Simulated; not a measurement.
# Sb2NdNi2, revPBE: a self-consistent calculation at fixed positions

Program: an electronic-structure code (development build), plane waves with its own PAW datasets. The cell is a known structure type with other elements put in, at an estimated volume. It was generated, and needn't be a real material.

## Input

Lengths are in Å, energies in eV and positions fractional. Keys for the starting density, mixing and convergence are left out.

```yaml
crystal:
  lattice:
    - [0.0, 4.51989853, 0.0]
    - [4.51989853, 0.0, 0.0]
    - [2.25994927, 2.25994927, -5.18492097]
  atoms:
    - { symbol: Sb, position: [0.38, 0.38, 0.24] }
    - { symbol: Sb, position: [0.62, 0.62, 0.76] }
    - { symbol: Nd, position: [0.0, 0.0, 0.0] }
    - { symbol: Ni, position: [0.75, 0.25, 0.5] }
    - { symbol: Ni, position: [0.25, 0.75, 0.5] }
kpoints:
  mp_grid: { grid: [4, 4, 4], shift: [0.0, 0.0, 0.0] }
magnetization:
  spin_polarized: false
scf:
  occupations: { method: fermi_dirac }
  lower_state_search: "off"
hamiltonian:
  pseudopotentials: { kind: paw }
  xc: revpbe
basis:
  ecutwfc: 420
```

## Result

- Free energy: -32006.4890 eV per cell, -6401.2978 eV per atom (its zero depends on the PAW datasets)
- Energy extrapolated to zero smearing: -32006.1381 eV per cell
- Valence electrons: 80
- k-points at the start of the run: 13
- Spin: not polarised

Electrons near each atom are the smooth valence density's integral over a sphere (radii in Å: Sb 1.40, Nd 1.40, Ni 1.38). The spheres may overlap, only waves up to 11 Å⁻¹ are summed, and the values aren't ionic charges.

| Atom | Electrons |
|---|---|
| Sb 1 | 13.38 |
| Sb 2 | 13.38 |
| Nd 3 | 11.38 |
| Ni 4 | 17.53 |
| Ni 5 | 17.53 |

Long-wave Fourier components of the smooth valence density, as its integral over the cell times exp(-iG·r), in electrons:

| h k l | d, Å | Re | Im |
|---|---|---|---|
| 0 0 1 | 5.185 | -20.6 | 0.00 |
| 0 1 0 | 4.143 | -7.09 | 0.00 |
| 0 1 1 | 4.143 | -7.09 | 0.00 |
| 1 0 0 | 4.143 | -7.09 | 0.00 |
| 1 0 1 | 4.143 | -7.09 | 0.00 |
| 1 1 1 | 3.196 | -2.46 | 0.00 |
| 1 -1 0 | 3.196 | -2.46 | 0.00 |
| 0 1 2 | 2.746 | 16.3 | 0.00 |
| 1 0 2 | 2.746 | 16.3 | 0.00 |
| 0 1 -1 | 2.746 | 16.3 | 0.00 |
| 1 0 -1 | 2.746 | 16.3 | 0.00 |
| 1 1 0 | 2.721 | 32.7 | 0.00 |
| 1 1 2 | 2.721 | 32.7 | 0.00 |
| 1 -1 1 | 2.721 | 32.7 | 0.00 |

This state isn't known to be the ground state.
